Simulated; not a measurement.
# Ba2MnTeO6, a composed functional: a self-consistent calculation at fixed positions

Program: an electronic-structure code (development build), plane waves with its own PAW datasets. The cell matches entry 4003663 of the Crystallography Open Database, at 1.022 times its volume per atom.

## Input

Lengths are in Å, energies in eV and positions fractional. Keys for the starting density, mixing and convergence are left out.

```yaml
crystal:
  lattice:
    - [0.0, 4.13328452, 4.13328452]
    - [4.13328452, 0.0, 4.13328452]
    - [4.13328452, 4.13328452, 0.0]
  atoms:
    - { symbol: Ba, position: [0.25, 0.25, 0.25] }
    - { symbol: Ba, position: [0.75, 0.75, 0.75] }
    - { symbol: Mn, position: [0.0, 0.0, 0.0] }
    - { symbol: Te, position: [0.5, 0.5, 0.5] }
    - { symbol: O, position: [0.73545, 0.26455, 0.26455] }
    - { symbol: O, position: [0.26455, 0.73545, 0.26455] }
    - { symbol: O, position: [0.26455, 0.73545, 0.73545] }
    - { symbol: O, position: [0.73545, 0.26455, 0.73545] }
    - { symbol: O, position: [0.26455, 0.26455, 0.73545] }
    - { symbol: O, position: [0.73545, 0.73545, 0.26455] }
kpoints:
  mp_grid: { grid: [4, 4, 4], shift: [0.0, 0.0, 0.0] }
magnetization:
  spin_polarized: false
scf:
  occupations: { method: fermi_dirac, width: 0.0157 }
  lower_state_search: "off"
hamiltonian:
  pseudopotentials: { kind: paw }
  xc:
    exchange: { pbe: { weight: 1.0, kappa: 0.681, mu: 0.2545 } }
    correlation: lda
basis:
  ecutwfc: 420
```

## Result

- Free energy: -26552.7335 eV per cell, -2655.2734 eV per atom (its zero depends on the PAW datasets)
- Energy extrapolated to zero smearing: -26552.7242 eV per cell
- Valence electrons: 87
- k-points at the start of the run: 8
- Spin: not polarised

Electrons near each atom are the smooth valence density's integral over a sphere (radii in Å: Ba 1.40, Mn 1.40, Te 1.40, O 0.95). The spheres may overlap, only waves up to 11 Å⁻¹ are summed, and the values aren't ionic charges.

| Atom | Electrons |
|---|---|
| Ba 1 | 7.40 |
| Ba 2 | 7.40 |
| Mn 3 | 14.19 |
| Te 4 | 15.16 |
| O 5 | 5.76 |
| O 6 | 5.76 |
| O 7 | 5.76 |
| O 8 | 5.76 |
| O 9 | 5.76 |
| O 10 | 5.76 |

Long-wave Fourier components of the smooth valence density, as its integral over the cell times exp(-iG·r), in electrons:

| h k l | d, Å | Re | Im |
|---|---|---|---|
| 0 0 1 | 4.773 | -2.59 | 0.00 |
| 0 1 0 | 4.773 | -2.59 | 0.00 |
| 1 0 0 | 4.773 | -2.59 | 0.00 |
| 1 1 1 | 4.773 | -2.59 | 0.00 |
| 0 1 1 | 4.133 | 23.2 | 0.00 |
| 1 0 1 | 4.133 | 23.2 | 0.00 |
| 1 1 0 | 4.133 | 23.2 | 0.00 |
| 0 1 -1 | 2.923 | 17.0 | 0.00 |
| 1 0 -1 | 2.923 | 17.0 | 0.00 |
| 1 1 2 | 2.923 | 17.0 | 0.00 |
| 1 2 1 | 2.923 | 17.0 | 0.00 |
| 1 -1 0 | 2.923 | 17.0 | 0.00 |
| 2 1 1 | 2.923 | 17.0 | 0.00 |
| 1 1 -1 | 2.493 | 2.14 | 0.00 |

This state isn't known to be the ground state.
